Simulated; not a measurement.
# Ir2N4Rb2, r2SCAN: a self-consistent calculation at fixed positions

Program: an electronic-structure code (development build), plane waves with its own PAW datasets. The cell is a known structure type with other elements put in, at an estimated volume. It was generated, and needn't be a real material.

## Input

Lengths are in Å, energies in eV and positions fractional. Keys for the starting density, mixing and convergence are left out.

```yaml
crystal:
  lattice:
    - [4.864582, 0.0, 0.0]
    - [2.432291, -6.116347, 0.0]
    - [0.0, 0.0, -5.526084]
  atoms:
    - { symbol: Ir, position: [0.0, 0.0, 0.75] }
    - { symbol: Ir, position: [0.0, 0.0, 0.25] }
    - { symbol: "N", position: [0.104, 0.792, 0.0] }
    - { symbol: "N", position: [0.896, 0.208, 0.5] }
    - { symbol: "N", position: [0.896, 0.208, 0.0] }
    - { symbol: "N", position: [0.104, 0.792, 0.5] }
    - { symbol: Rb, position: [0.308, 0.384, 0.75] }
    - { symbol: Rb, position: [0.692, 0.616, 0.25] }
kpoints:
  mp_grid: { grid: [4, 3, 3], shift: [0.0, 0.0, 0.5] }
magnetization:
  spin_polarized: false
scf:
  occupations: { method: fermi_dirac }
  lower_state_search: "off"
hamiltonian:
  pseudopotentials: { kind: paw }
  xc: r2scan
basis:
  ecutwfc: 500
```

## Result

- Free energy: -31988.6395 eV per cell, -3998.5799 eV per atom (its zero depends on the PAW datasets)
- Energy extrapolated to zero smearing: -31988.5394 eV per cell
- Valence electrons: 72
- k-points at the start of the run: 14
- Spin: not polarised

Electrons near each atom are the smooth valence density's integral over a sphere (radii in Å: Ir 1.40, N 1.02, Rb 1.40). The spheres may overlap, only waves up to 11 Å⁻¹ are summed, and the values aren't ionic charges.

| Atom | Electrons |
|---|---|
| Ir 1 | 17.02 |
| Ir 2 | 17.02 |
| N 3 | 5.03 |
| N 4 | 5.03 |
| N 5 | 5.03 |
| N 6 | 5.03 |
| Rb 7 | 7.50 |
| Rb 8 | 7.50 |

Long-wave Fourier components of the smooth valence density, as its integral over the cell times exp(-iG·r), in electrons:

| h k l | d, Å | Re | Im |
|---|---|---|---|
| 0 1 0 | 6.116 | 23.4 | 0.00 |
| 1 0 0 | 4.520 | 35.3 | 0.00 |
| 1 1 0 | 4.520 | 35.3 | 0.00 |
| 0 1 1 | 4.100 | 7.66 | 0.00 |
| 0 1 -1 | 4.100 | -7.66 | 0.00 |
| 1 0 1 | 3.499 | 9.34 | 0.00 |
| 1 0 -1 | 3.499 | -9.34 | 0.00 |
| 1 1 1 | 3.499 | -9.34 | 0.00 |
| 1 1 -1 | 3.499 | 9.34 | 0.00 |
| 1 2 0 | 3.125 | 22.4 | 0.00 |
| 1 -1 0 | 3.125 | 22.4 | 0.00 |
| 0 2 0 | 3.058 | 8.99 | 0.00 |
| 0 0 2 | 2.763 | -13.0 | 0.00 |
| 1 2 1 | 2.720 | 3.39 | 0.00 |

This state isn't known to be the ground state.
